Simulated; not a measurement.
# Ba3H2Br2O5, PBE with spin-orbit coupling: a self-consistent calculation at fixed positions

Program: an electronic-structure code (development build), plane waves with its own PAW datasets. The cell is a known structure type with other elements put in, then strained and with its atoms displaced. It was generated, and needn't be a real material.

## Input

Lengths are in Å, energies in eV and positions fractional. Keys for the starting density, mixing and convergence are left out.

```yaml
crystal:
  lattice:
    - [-0.102294, 4.159274, 0.035939]
    - [4.103165, -0.102294, 0.018681]
    - [1.943675, 1.919288, -12.370125]
  atoms:
    - { symbol: Ba, position: [0.503442, 0.474802, 0.998274] }
    - { symbol: Ba, position: [0.287121, 0.321242, 0.300383] }
    - { symbol: Ba, position: [0.689488, 0.710886, 0.684587] }
    - { symbol: H, position: [0.055903, 0.047616, 0.850454] }
    - { symbol: H, position: [0.928797, 0.900387, 0.159943] }
    - { symbol: Br, position: [0.238635, 0.162145, 0.585958] }
    - { symbol: Br, position: [0.724459, 0.825648, 0.42228] }
    - { symbol: O, position: [0.594343, 0.104753, 0.804355] }
    - { symbol: O, position: [0.084497, 0.645502, 0.82534] }
    - { symbol: O, position: [0.379535, 0.871166, 0.189568] }
    - { symbol: O, position: [0.930877, 0.408105, 0.189883] }
    - { symbol: O, position: [0.974583, 0.011382, 0.996686] }
kpoints:
  mp_grid: { grid: [5, 5, 2], shift: [0.0, 0.0, 0.5] }
magnetization:
  noncollinear: true
  spin_orbit: true
scf:
  occupations: { method: fermi_dirac, width: 0.088 }
hamiltonian:
  pseudopotentials: { kind: paw_fr }
  xc: pbe
basis:
  ecutwfc: 420
```

## Result

- Free energy: -26295.7862 eV per cell, -2191.3155 eV per atom (its zero depends on the PAW datasets)
- Energy extrapolated to zero smearing: -26295.5807 eV per cell
- Valence electrons: 76
- k-points at the start of the run: 25
- Spin: spinor wavefunctions, with every site's spin moment under 0.01 μB

Electrons near each atom are the smooth valence density's integral over a sphere (radii in Å: Ba 1.40, H 0.66, Br 1.40, O 0.95). The spheres may overlap, only waves up to 11 Å⁻¹ are summed, and the values aren't ionic charges.

| Atom | Electrons |
|---|---|
| Ba 1 | 7.31 |
| Ba 2 | 7.58 |
| Ba 3 | 7.50 |
| H 4 | 0.36 |
| H 5 | 0.33 |
| Br 6 | 6.14 |
| Br 7 | 6.09 |
| O 8 | 5.39 |
| O 9 | 5.36 |
| O 10 | 5.41 |
| O 11 | 5.44 |
| O 12 | 5.36 |

Long-wave Fourier components of the smooth valence density, as its integral over the cell times exp(-iG·r), in electrons:

| h k l | d, Å | Re | Im |
|---|---|---|---|
| 0 0 1 | 12.396 | 7.14 | 0.02 |
| 0 0 2 | 6.198 | -8.68 | -0.52 |
| 0 0 3 | 4.132 | -0.26 | 2.91 |
| 1 0 0 | 4.110 | -1.63 | -0.40 |
| 1 0 1 | 4.086 | -3.66 | -1.28 |
| 0 1 0 | 4.051 | 1.92 | 1.35 |
| 0 1 1 | 4.038 | -7.14 | 2.36 |
| 1 0 -1 | 3.739 | 9.08 | 0.80 |
| 0 1 -1 | 3.687 | 2.68 | -3.55 |
| 1 0 2 | 3.686 | 0.84 | 2.44 |
| 0 1 2 | 3.658 | 3.60 | -1.04 |
| 1 0 -2 | 3.213 | 2.83 | 1.62 |
| 0 1 -2 | 3.175 | 3.50 | -1.08 |
| 1 0 3 | 3.157 | 7.53 | 4.49 |

A later search on this cell and these settings reached a state 47 meV per atom lower, so the state above isn't the ground state.
